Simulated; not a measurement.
# I6Tl2Pb2, PBE: a self-consistent calculation at fixed positions

Program: an electronic-structure code (development build), plane waves with its own PAW datasets. The cell is a slab in vacuum. It was generated, and needn't be a real material.

## Input

Lengths are in Å, energies in eV and positions fractional. Keys for the starting density, mixing and convergence are left out.

```yaml
crystal:
  lattice:
    - [4.756527, 0.0, 0.0]
    - [2.334905, -7.363874, 0.0]
    - [0.0, 0.0, 26.79632821]
  atoms:
    - { symbol: I, position: [0.081684, 0.829273, 0.31720764] }
    - { symbol: I, position: [0.925806, 0.089611, 0.53795621] }
    - { symbol: Tl, position: [0.76319, 0.493371, 0.31831678] }
    - { symbol: Tl, position: [0.197999, 0.466116, 0.53578022] }
    - { symbol: I, position: [0.299426, 0.331632, 0.39849881] }
    - { symbol: I, position: [0.593137, 0.67639, 0.61854628] }
    - { symbol: I, position: [0.627799, 0.696003, 0.45704341] }
    - { symbol: I, position: [0.287809, 0.226605, 0.68279236] }
    - { symbol: Pb, position: [0.977206, 0.009972, 0.42751441] }
    - { symbol: Pb, position: [0.930011, 0.953912, 0.64926825] }
kpoints:
  mp_grid: { grid: [4, 3, 1], shift: [0.0, 0.0, 0.0] }
magnetization:
  spin_polarized: false
scf:
  occupations: { method: gaussian, width: 0.2639 }
  lower_state_search: "off"
hamiltonian:
  pseudopotentials: { kind: paw }
  xc: pbe
efield:
  axis: 3
  dipole_correction: true
basis:
  ecutwfc: 420
```

## Result

- Free energy: -91784.3482 eV per cell, -9178.4348 eV per atom (its zero depends on the PAW datasets)
- Energy extrapolated to zero smearing: -91784.3482 eV per cell
- Valence electrons: 156
- k-points at the start of the run: 7
- Spin: not polarised

Electrons near each atom are the smooth valence density's integral over a sphere (radii in Å: I 1.40, Tl 1.40, Pb 1.40). The spheres may overlap, only waves up to 11 Å⁻¹ are summed, and the values aren't ionic charges.

| Atom | Electrons |
|---|---|
| I 1 | 15.07 |
| I 2 | 15.10 |
| Tl 3 | 11.12 |
| Tl 4 | 11.11 |
| I 5 | 15.07 |
| I 6 | 15.08 |
| I 7 | 15.06 |
| I 8 | 15.06 |
| Pb 9 | 11.79 |
| Pb 10 | 11.79 |

Long-wave Fourier components of the smooth valence density, as the integral over the cell of the density times exp(-iG·r), in electrons:

| h k l | d, Å | Re | Im |
|---|---|---|---|
| 0 0 1 | 26.796 | -111 | -2.87 |
| 0 0 2 | 13.398 | 20.3 | 2.10 |
| 0 0 3 | 8.932 | 34.2 | -1.17 |
| 0 1 0 | 7.364 | 4.51 | 4.86 |
| 0 1 1 | 7.101 | 9.02 | 7.78 |
| 0 1 -1 | 7.101 | -14.6 | -14.9 |
| 0 0 4 | 6.699 | -22.6 | 5.53 |
| 0 1 2 | 6.453 | -3.60 | -9.92 |
| 0 1 -2 | 6.453 | 2.29 | 10.4 |
| 0 1 3 | 5.682 | -13.3 | 0.91 |
| 0 1 -3 | 5.682 | 17.7 | 5.30 |
| 0 0 5 | 5.359 | -12.4 | -12.2 |
| 0 1 4 | 4.955 | 13.5 | 8.82 |
| 0 1 -4 | 4.955 | -14.0 | -16.3 |

This state isn't known to be the ground state.
